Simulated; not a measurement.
# Gd4Hg4, PBE: a self-consistent calculation at fixed positions

Program: an electronic-structure code (development build), plane waves with its own PAW datasets. The cell is strained, with displaced atoms. It was generated, and needn't be a real material.

## Input

Lengths are in Å, energies in eV and positions fractional. Keys for the starting density, mixing and convergence are left out.

```yaml
crystal:
  lattice:
    - [7.494919, -0.045186, -0.001791]
    - [-0.045186, 7.430479, -0.042413]
    - [-0.000895, -0.021207, 3.718926]
  atoms:
    - { symbol: Gd, position: [0.998562, 0.012239, 0.004653] }
    - { symbol: Gd, position: [0.993995, 0.506709, 0.991929] }
    - { symbol: Gd, position: [0.485331, 0.996975, 0.010167] }
    - { symbol: Gd, position: [0.497068, 0.500376, 0.011086] }
    - { symbol: Hg, position: [0.23247, 0.254417, 0.51455] }
    - { symbol: Hg, position: [0.244661, 0.752509, 0.484945] }
    - { symbol: Hg, position: [0.756787, 0.254992, 0.499983] }
    - { symbol: Hg, position: [0.755323, 0.759209, 0.517303] }
kpoints:
  mp_grid: { grid: [3, 3, 5], shift: [0.0, 0.5, 0.0] }
magnetization:
  spin_polarized: false
scf:
  occupations: { method: fermi_dirac }
  lower_state_search: "off"
hamiltonian:
  pseudopotentials: { kind: paw }
  xc: pbe
basis:
  ecutwfc: 420
```

## Result

- Free energy: -92559.3076 eV per cell, -11569.9134 eV per atom (its zero depends on the PAW datasets)
- Energy extrapolated to zero smearing: -92557.6372 eV per cell
- Valence electrons: 152
- k-points at the start of the run: 23
- Spin: not polarised

Electrons near each atom are the smooth valence density's integral over a sphere (radii in Å: Gd 1.40, Hg 1.40). The spheres may overlap, only waves up to 11 Å⁻¹ are summed, and the values aren't ionic charges.

| Atom | Electrons |
|---|---|
| Gd 1 | 15.87 |
| Gd 2 | 15.86 |
| Gd 3 | 15.83 |
| Gd 4 | 15.83 |
| Hg 5 | 18.70 |
| Hg 6 | 18.69 |
| Hg 7 | 18.68 |
| Hg 8 | 18.68 |

Long-wave Fourier components of the smooth valence density, as the integral over the cell of the density times exp(-iG·r), in electrons:

| h k l | d, Å | Re | Im |
|---|---|---|---|
| 1 0 0 | 7.495 | 4.12 | -0.94 |
| 0 1 0 | 7.430 | 0.23 | -0.23 |
| 1 -1 0 | 5.309 | -0.12 | 1.43 |
| 1 1 0 | 5.245 | 0.14 | -3.13 |
| 2 0 0 | 3.747 | -8.84 | 1.94 |
| 0 0 1 | 3.719 | -8.92 | 0.16 |
| 0 2 0 | 3.715 | -9.09 | 1.35 |
| 2 -1 0 | 3.362 | 1.50 | 1.58 |
| 1 -2 0 | 3.345 | -1.93 | 2.20 |
| 0 1 -1 | 3.341 | -1.23 | 0.76 |
| 1 0 -1 | 3.332 | -1.25 | -2.75 |
| 1 0 1 | 3.330 | -4.51 | 1.07 |
| 2 1 0 | 3.330 | -2.26 | 0.64 |
| 1 2 0 | 3.312 | -4.22 | -3.62 |

This state isn't known to be the ground state. Spin polarisation was switched off, and a magnetic state may lie much lower.
